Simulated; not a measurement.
# Ga2Mn2S4, r2SCAN +U: a self-consistent calculation at fixed positions

Program: an electronic-structure code (development build), plane waves with its own PAW datasets. The cell is a known structure type with other elements put in, then strained and with its atoms displaced. It was generated, and needn't be a real material.

## Input

Lengths are in Å, energies in eV and positions fractional. Keys for the starting density, mixing and convergence are left out.

```yaml
crystal:
  lattice:
    - [3.155698, 5.18395, -0.000809]
    - [3.149092, -5.179934, 0.007539]
    - [1.953456, 0.004962, -4.609651]
  atoms:
    - { symbol: Ga, position: [0.007004, 0.021535, 0.734558] }
    - { symbol: Ga, position: [0.04607, 0.021209, 0.232763] }
    - { symbol: Mn, position: [0.354942, 0.63976, 0.745646], spin: 4.5 }
    - { symbol: Mn, position: [0.639324, 0.340822, 0.247701], spin: -4.5 }
    - { symbol: S, position: [0.292939, 0.10087, 0.859551] }
    - { symbol: S, position: [0.923742, 0.711662, 0.595421] }
    - { symbol: S, position: [0.719342, 0.93411, 0.09884] }
    - { symbol: S, position: [0.099313, 0.293922, 0.385446] }
kpoints:
  mp_grid: { grid: [4, 4, 4], shift: [0.0, 0.5, 0.5] }
magnetization:
  spin_polarized: true
scf:
  occupations: { method: cold, width: 0.0129 }
hamiltonian:
  pseudopotentials: { kind: paw }
  xc: r2scan
  hubbard:
    projectors: all-electron-ortho-atomic
    sites: [{ species: Mn, l: d, u_eff: 3.63 }]
basis:
  ecutwfc: 500
```

## Result

- Free energy: -19004.8507 eV per cell, -2375.6063 eV per atom (its zero depends on the PAW datasets)
- Energy extrapolated to zero smearing: -19004.8507 eV per cell
- Valence electrons: 80
- k-points at the start of the run: 32
- Spin: collinear
- Total spin moment of the cell: about 0.0 μB

Electrons near each atom are the smooth valence density's integral over a sphere (radii in Å: Ga 1.40, Mn 1.40, S 1.32). The spheres may overlap, only waves up to 11 Å⁻¹ are summed, and the values aren't ionic charges. The spin moments are the program's own, from other spheres that don't overlap.

| Atom | Electrons | Spin moment, μB |
|---|---|---|
| Ga 1 | 14.39 | 0.00 |
| Ga 2 | 14.13 | -0.01 |
| Mn 3 | 13.52 | 5.14 |
| Mn 4 | 13.54 | -5.07 |
| S 5 | 6.19 | 0.00 |
| S 6 | 5.85 | 0.00 |
| S 7 | 5.80 | -0.01 |
| S 8 | 6.17 | 0.00 |

Long-wave Fourier components of the smooth valence density, as its integral over the cell times exp(-iG·r), in electrons:

| h k l | d, Å | Re | Im |
|---|---|---|---|
| 1 -1 0 | 5.182 | 20.9 | -0.38 |
| 1 0 0 | 5.068 | 11.5 | -4.41 |
| 0 1 0 | 5.065 | 12.6 | -4.69 |
| 0 0 1 | 4.612 | -0.58 | 0.42 |
| 1 0 1 | 4.195 | 12.2 | 1.37 |
| 0 1 1 | 4.189 | -14.2 | -1.54 |
| 1 -1 1 | 3.448 | -15.5 | 1.47 |
| 1 -1 -1 | 3.442 | 15.4 | -0.88 |
| 1 1 1 | 3.050 | -0.47 | 0.47 |
| 2 -1 0 | 2.970 | 34.4 | -4.62 |
| 1 -2 0 | 2.968 | 35.1 | 0.78 |
| 0 1 -1 | 2.949 | 22.2 | -0.09 |
| 1 0 -1 | 2.948 | -19.7 | 0.42 |
| 1 1 0 | 2.904 | 30.0 | -2.87 |

This state isn't known to be the ground state.
